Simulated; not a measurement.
# WSr2O6Co, PBE: a self-consistent calculation at fixed positions

Program: an electronic-structure code (development build), plane waves with its own PAW datasets. The cell is strained, with displaced atoms. It was generated, and needn't be a real material.

## Input

Lengths are in Å, energies in eV and positions fractional. Keys for the starting density, mixing and convergence are left out.

```yaml
crystal:
  lattice:
    - [0.081526, 3.741894, 3.914499]
    - [4.002015, 0.027158, 3.968868]
    - [3.99096, 3.785209, 0.038212]
  atoms:
    - { symbol: W, position: [0.005831, 0.987879, 0.000456] }
    - { symbol: Sr, position: [0.259913, 0.241374, 0.252581] }
    - { symbol: Sr, position: [0.753803, 0.766768, 0.739926] }
    - { symbol: O, position: [0.756232, 0.251228, 0.249831] }
    - { symbol: O, position: [0.256704, 0.743681, 0.257335] }
    - { symbol: O, position: [0.250868, 0.746534, 0.763592] }
    - { symbol: O, position: [0.755404, 0.239542, 0.750764] }
    - { symbol: O, position: [0.25076, 0.231068, 0.756922] }
    - { symbol: O, position: [0.743711, 0.76968, 0.25728] }
    - { symbol: Co, position: [0.515746, 0.488607, 0.510362] }
kpoints:
  mp_grid: { grid: [4, 4, 4], shift: [0.5, 0.5, 0.0] }
magnetization:
  spin_polarized: false
scf:
  occupations: { method: fermi_dirac }
  lower_state_search: "off"
hamiltonian:
  pseudopotentials: { kind: paw }
  xc: pbe
basis:
  ecutwfc: 420
```

## Result

- Free energy: -26011.4144 eV per cell, -2601.1414 eV per atom (its zero depends on the PAW datasets)
- Energy extrapolated to zero smearing: -26011.3632 eV per cell
- Valence electrons: 87
- k-points at the start of the run: 32
- Spin: not polarised

Electrons near each atom are the smooth valence density's integral over a sphere (radii in Å: W 1.40, Sr 1.40, O 0.95, Co 1.39). The spheres may overlap, only waves up to 11 Å⁻¹ are summed, and the values aren't ionic charges.

| Atom | Electrons |
|---|---|
| W 1 | 13.71 |
| Sr 2 | 8.07 |
| Sr 3 | 8.07 |
| O 4 | 5.72 |
| O 5 | 5.78 |
| O 6 | 5.78 |
| O 7 | 5.84 |
| O 8 | 5.76 |
| O 9 | 5.79 |
| Co 10 | 17.59 |

Long-wave Fourier components of the smooth valence density, as its integral over the cell times exp(-iG·r), in electrons:

| h k l | d, Å | Re | Im |
|---|---|---|---|
| 1 1 1 | 4.527 | -3.99 | 1.61 |
| 0 1 0 | 4.484 | -2.21 | -0.34 |
| 0 0 1 | 4.472 | -4.86 | 0.85 |
| 1 0 0 | 4.404 | -4.91 | 1.08 |
| 0 1 1 | 3.954 | 21.1 | 0.95 |
| 1 1 0 | 3.922 | 21.3 | 0.66 |
| 1 0 1 | 3.749 | 20.8 | -2.65 |
| 1 2 1 | 2.818 | 18.8 | 0.97 |
| 1 0 -1 | 2.752 | 18.2 | -1.99 |
| 1 1 2 | 2.746 | 18.1 | -1.31 |
| 0 1 -1 | 2.716 | 17.9 | 1.13 |
| 2 1 1 | 2.704 | 17.7 | -3.14 |
| 1 -1 0 | 2.696 | 17.5 | -1.70 |
| 1 2 2 | 2.398 | -4.40 | 1.46 |

This state isn't known to be the ground state.
